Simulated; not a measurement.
# SrPt3Al2, PBE: a self-consistent calculation at fixed positions

Program: an electronic-structure code (development build), plane waves with its own PAW datasets. The cell is strained, with displaced atoms. It was generated, and needn't be a real material.

## Input

Lengths are in Å, energies in eV and positions fractional. Keys for the starting density, mixing and convergence are left out.

```yaml
crystal:
  lattice:
    - [5.772636, 0.161957, -0.062847]
    - [-2.746059, 4.767685, 0.04508]
    - [-0.043215, 0.010843, 3.938002]
  atoms:
    - { symbol: Sr, position: [0.980923, 0.05333, 0.071523] }
    - { symbol: Pt, position: [0.43884, 0.94401, 0.443196] }
    - { symbol: Pt, position: [0.534125, 0.523348, 0.503693] }
    - { symbol: Pt, position: [0.97901, 0.539136, 0.501285] }
    - { symbol: Al, position: [0.725963, 0.395566, 0.93681] }
    - { symbol: Al, position: [0.318179, 0.634183, 0.01073] }
kpoints:
  mp_grid: { grid: [4, 4, 5], shift: [0.0, 0.0, 0.0] }
magnetization:
  spin_polarized: false
scf:
  occupations: { method: fermi_dirac }
  lower_state_search: "off"
hamiltonian:
  pseudopotentials: { kind: paw }
  xc: pbe
basis:
  ecutwfc: 420
```

## Result

- Free energy: -42191.3395 eV per cell, -7031.8899 eV per atom (its zero depends on the PAW datasets)
- Energy extrapolated to zero smearing: -42191.2998 eV per cell
- Valence electrons: 70
- k-points at the start of the run: 42
- Spin: not polarised

Electrons near each atom are the smooth valence density's integral over a sphere (radii in Å: Sr 1.40, Pt 1.40, Al 1.40). The spheres may overlap, only waves up to 11 Å⁻¹ are summed, and the values aren't ionic charges.

| Atom | Electrons |
|---|---|
| Sr 1 | 8.13 |
| Pt 2 | 17.16 |
| Pt 3 | 17.27 |
| Pt 4 | 17.38 |
| Al 5 | 2.93 |
| Al 6 | 2.67 |

Long-wave Fourier components of the smooth valence density, as its integral over the cell times exp(-iG·r), in electrons:

| h k l | d, Å | Re | Im |
|---|---|---|---|
| 1 0 0 | 5.083 | -7.46 | 0.56 |
| 0 1 0 | 4.843 | -10.7 | 8.71 |
| 1 -1 0 | 4.834 | -8.79 | -3.74 |
| 0 0 1 | 3.937 | -31.3 | -6.52 |
| 1 0 -1 | 3.137 | 15.3 | -0.84 |
| 1 0 1 | 3.089 | 11.9 | 1.96 |
| 1 -1 -1 | 3.086 | 11.9 | 5.01 |
| 0 1 1 | 3.065 | 16.0 | -15.4 |
| 0 1 -1 | 3.045 | 14.3 | -2.96 |
| 1 -1 1 | 3.021 | 13.9 | 9.09 |
| 1 1 0 | 2.888 | -3.48 | -10.8 |
| 2 -1 0 | 2.882 | -5.24 | 4.21 |
| 1 -2 0 | 2.751 | -7.85 | 11.1 |
| 2 0 0 | 2.541 | 26.8 | 5.97 |

This state isn't known to be the ground state.
